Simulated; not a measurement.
# Pb2SrAl2RbBH4, r2SCAN: a self-consistent calculation at fixed positions

Program: an electronic-structure code (development build), plane waves with its own PAW datasets. The cell is a stack of two films. It was generated, and needn't be a real material.

## Input

Lengths are in Å, energies in eV and positions fractional. Keys for the starting density, mixing and convergence are left out.

```yaml
crystal:
  lattice:
    - [5.972705, -0.025829, -0.011623]
    - [0.823048, 3.968471, -0.004077]
    - [-0.01517, -0.004769, 7.862967]
  atoms:
    - { symbol: Pb, position: [0.038768, 0.225323, 0.309176] }
    - { symbol: Pb, position: [0.465705, 0.973846, 0.16588] }
    - { symbol: Sr, position: [0.353671, 0.52013, 0.540555] }
    - { symbol: Al, position: [0.69863, 0.384334, 0.07351] }
    - { symbol: Al, position: [0.791657, 0.8051, 0.399481] }
    - { symbol: Rb, position: [0.882092, 0.21063, 0.750368] }
    - { symbol: B, position: [0.349074, 0.695761, 0.748639] }
    - { symbol: H, position: [0.273321, 0.40398, 0.820908] }
    - { symbol: H, position: [0.254085, 0.946483, 0.805058] }
    - { symbol: H, position: [0.816506, 0.691885, 0.923175] }
    - { symbol: H, position: [0.59028, 0.662246, 0.774696] }
kpoints:
  mp_grid: { grid: [3, 5, 3], shift: [0.0, 0.0, 0.0] }
magnetization:
  spin_polarized: false
scf:
  occupations: { method: tetrahedron }
  lower_state_search: "off"
hamiltonian:
  pseudopotentials: { kind: paw }
  xc: r2scan
basis:
  ecutwfc: 500
```

## Result

- Free energy: -31967.1606 eV per cell, -2906.1055 eV per atom (its zero depends on the PAW datasets)
- Valence electrons: 60
- k-points at the start of the run: 23
- Spin: not polarised

Electrons near each atom are the smooth valence density's integral over a sphere (radii in Å: Pb 1.40, Sr 1.40, Al 1.40, Rb 1.40, B 1.15, H 0.66). The spheres may overlap, only waves up to 11 Å⁻¹ are summed, and the values aren't ionic charges.

| Atom | Electrons |
|---|---|
| Pb 1 | 12.40 |
| Pb 2 | 12.33 |
| Sr 3 | 8.63 |
| Al 4 | 2.18 |
| Al 5 | 2.21 |
| Rb 6 | 7.61 |
| B 7 | 3.58 |
| H 8 | 0.64 |
| H 9 | 0.82 |
| H 10 | 0.64 |
| H 11 | 0.66 |

Long-wave Fourier components of the smooth valence density, as its integral over the cell times exp(-iG·r), in electrons:

| h k l | d, Å | Re | Im |
|---|---|---|---|
| 0 0 1 | 7.863 | -4.68 | -9.37 |
| 1 0 0 | 5.854 | -1.63 | -5.41 |
| 1 0 -1 | 4.703 | -2.32 | 4.40 |
| 1 0 1 | 4.687 | -8.58 | 6.19 |
| 0 1 0 | 3.972 | 4.44 | -8.85 |
| 0 0 2 | 3.932 | -14.0 | -2.54 |
| 1 1 0 | 3.640 | -0.10 | -12.2 |
| 0 1 -1 | 3.547 | 12.6 | 12.5 |
| 0 1 1 | 3.543 | 3.41 | -7.10 |
| 1 1 -1 | 3.308 | 0.50 | -16.0 |
| 1 1 1 | 3.299 | -14.1 | 10.6 |
| 1 0 -2 | 3.269 | -4.33 | -15.6 |
| 1 0 2 | 3.258 | -8.19 | 12.8 |
| 1 -1 0 | 3.020 | -3.34 | 14.8 |

This state isn't known to be the ground state.
